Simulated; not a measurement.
# Co2As2, LDA: a self-consistent calculation at fixed positions

Program: an electronic-structure code (development build), plane waves with its own PAW datasets. The cell is a known structure type with other elements put in, at an estimated volume. It was generated, and needn't be a real material.

## Input

Lengths are in Å, energies in eV and positions fractional. Keys for the starting density, mixing and convergence are left out.

```yaml
crystal:
  lattice:
    - [2.70783832, 2.70783832, 0.0]
    - [-2.70783832, 2.70783832, 0.0]
    - [0.0, 0.0, 5.41567664]
  atoms:
    - { symbol: Co, position: [0.0, 0.0, 0.0], spin: 4.0 }
    - { symbol: Co, position: [0.5, 0.5, 0.5], spin: 4.0 }
    - { symbol: As, position: [0.5, 0.0, 0.25] }
    - { symbol: As, position: [0.0, 0.5, 0.75] }
kpoints:
  mp_grid: { grid: [5, 5, 4], shift: [0.5, 0.5, 0.5] }
magnetization:
  spin_polarized: true
scf:
  occupations: { method: gaussian, width: 0.0757 }
hamiltonian:
  pseudopotentials: { kind: paw }
  xc: lda
basis:
  ecutwfc: 420
```

## Result

- Free energy: -19671.7380 eV per cell, -4917.9345 eV per atom (its zero depends on the PAW datasets)
- Energy extrapolated to zero smearing: -19671.7361 eV per cell
- Valence electrons: 64
- k-points at the start of the run: 12
- Spin: collinear, with every site's spin moment under 0.01 μB

Electrons near each atom are the smooth valence density's integral over a sphere (radii in Å: Co 1.39, As 1.40). The spheres may overlap, only waves up to 11 Å⁻¹ are summed, and the values aren't ionic charges.

| Atom | Electrons |
|---|---|
| Co 1 | 16.73 |
| Co 2 | 16.73 |
| As 3 | 14.16 |
| As 4 | 14.16 |

Long-wave Fourier components of the smooth valence density, as the integral over the cell of the density times exp(-iG·r), in electrons:

| h k l | d, Å | Re | Im |
|---|---|---|---|
| 0 1 1 | 3.127 | 25.7 | -20.5 |
| 0 1 -1 | 3.127 | 25.7 | 20.5 |
| 1 0 1 | 3.127 | 25.7 | 20.5 |
| 1 0 -1 | 3.127 | 25.7 | -20.5 |
| 1 1 0 | 2.708 | 5.14 | 0.00 |
| 0 0 2 | 2.708 | 5.13 | 0.00 |
| 1 -1 0 | 2.708 | 5.14 | 0.00 |
| 0 2 0 | 1.915 | 32.1 | 0.00 |
| 1 1 2 | 1.915 | 32.1 | 0.00 |
| 1 1 -2 | 1.915 | 32.1 | 0.00 |
| 1 -1 2 | 1.915 | 32.1 | 0.00 |
| 1 -1 -2 | 1.915 | 32.1 | 0.00 |
| 2 0 0 | 1.915 | 32.1 | 0.00 |
| 1 2 1 | 1.633 | 15.6 | 11.3 |

This state isn't known to be the ground state.
